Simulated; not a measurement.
# NiI2, PBE0: a self-consistent calculation at fixed positions

Program: an electronic-structure code (development build), plane waves with its own PAW datasets. The cell is strained, with displaced atoms. It was generated, and needn't be a real material.

## Input

Lengths are in Å, energies in eV and positions fractional. Keys for the starting density, mixing and convergence are left out.

```yaml
crystal:
  lattice:
    - [1.985371, 3.372909, 0.002587]
    - [-1.896984, 3.321879, 0.007641]
    - [-1.934946, 1.100209, 6.442015]
  atoms:
    - { symbol: Ni, position: [0.97387, 0.984082, 0.077316], spin: 2.0 }
    - { symbol: I, position: [0.243263, 0.487978, 0.728451], spin: 0.0 }
    - { symbol: I, position: [0.643675, 0.508932, 0.283822], spin: 0.0 }
kpoints:
  mp_grid: { grid: [5, 6, 3], shift: [0, 0, 0] }
magnetization:
  spin_polarized: true
scf:
  occupations: { method: fermi_dirac, width: 0.034 }
hamiltonian:
  pseudopotentials: { kind: paw }
  xc: pbe0
basis:
  ecutwfc: 420
```

## Result

- Free energy: -20871.7356 eV per cell, -6957.2452 eV per atom (its zero depends on the PAW datasets)
- Energy extrapolated to zero smearing: -20871.7356 eV per cell
- Valence electrons: 52
- k-points at the start of the run: 46
- Spin: collinear
- Total spin moment of the cell: about 2.0 μB

Electrons near each atom are the smooth valence density's integral over a sphere (radii in Å: Ni 1.38, I 1.40). The spheres may overlap, only waves up to 11 Å⁻¹ are summed, and the values aren't ionic charges. The spin moments are the program's own, from other spheres that don't overlap.

| Atom | Electrons | Spin moment, μB |
|---|---|---|
| Ni 1 | 17.10 | 1.54 |
| I 2 | 15.08 | 0.19 |
| I 3 | 15.21 | 0.11 |

Long-wave Fourier components of the smooth valence density, as its integral over the cell times exp(-iG·r), in electrons:

| h k l | d, Å | Re | Im |
|---|---|---|---|
| 0 0 1 | 6.438 | 9.58 | -7.42 |
| 1 0 0 | 3.345 | 7.53 | -0.08 |
| 1 1 0 | 3.296 | 18.5 | 5.57 |
| 0 1 1 | 3.274 | 18.1 | -5.42 |
| 0 0 2 | 3.219 | -12.4 | -10.0 |
| 1 0 -1 | 3.205 | -6.46 | 1.16 |
| 1 1 1 | 3.165 | -6.53 | -9.85 |
| 0 1 0 | 3.136 | -7.27 | 1.19 |
| 1 0 1 | 2.777 | 30.0 | 1.64 |
| 1 1 -1 | 2.746 | 25.0 | 15.5 |
| 0 1 2 | 2.740 | 25.2 | -11.1 |
| 1 0 -2 | 2.552 | 14.8 | 15.7 |
| 1 1 2 | 2.533 | 10.9 | -7.57 |
| 0 1 -1 | 2.513 | 12.0 | 6.87 |

This state isn't known to be the ground state.
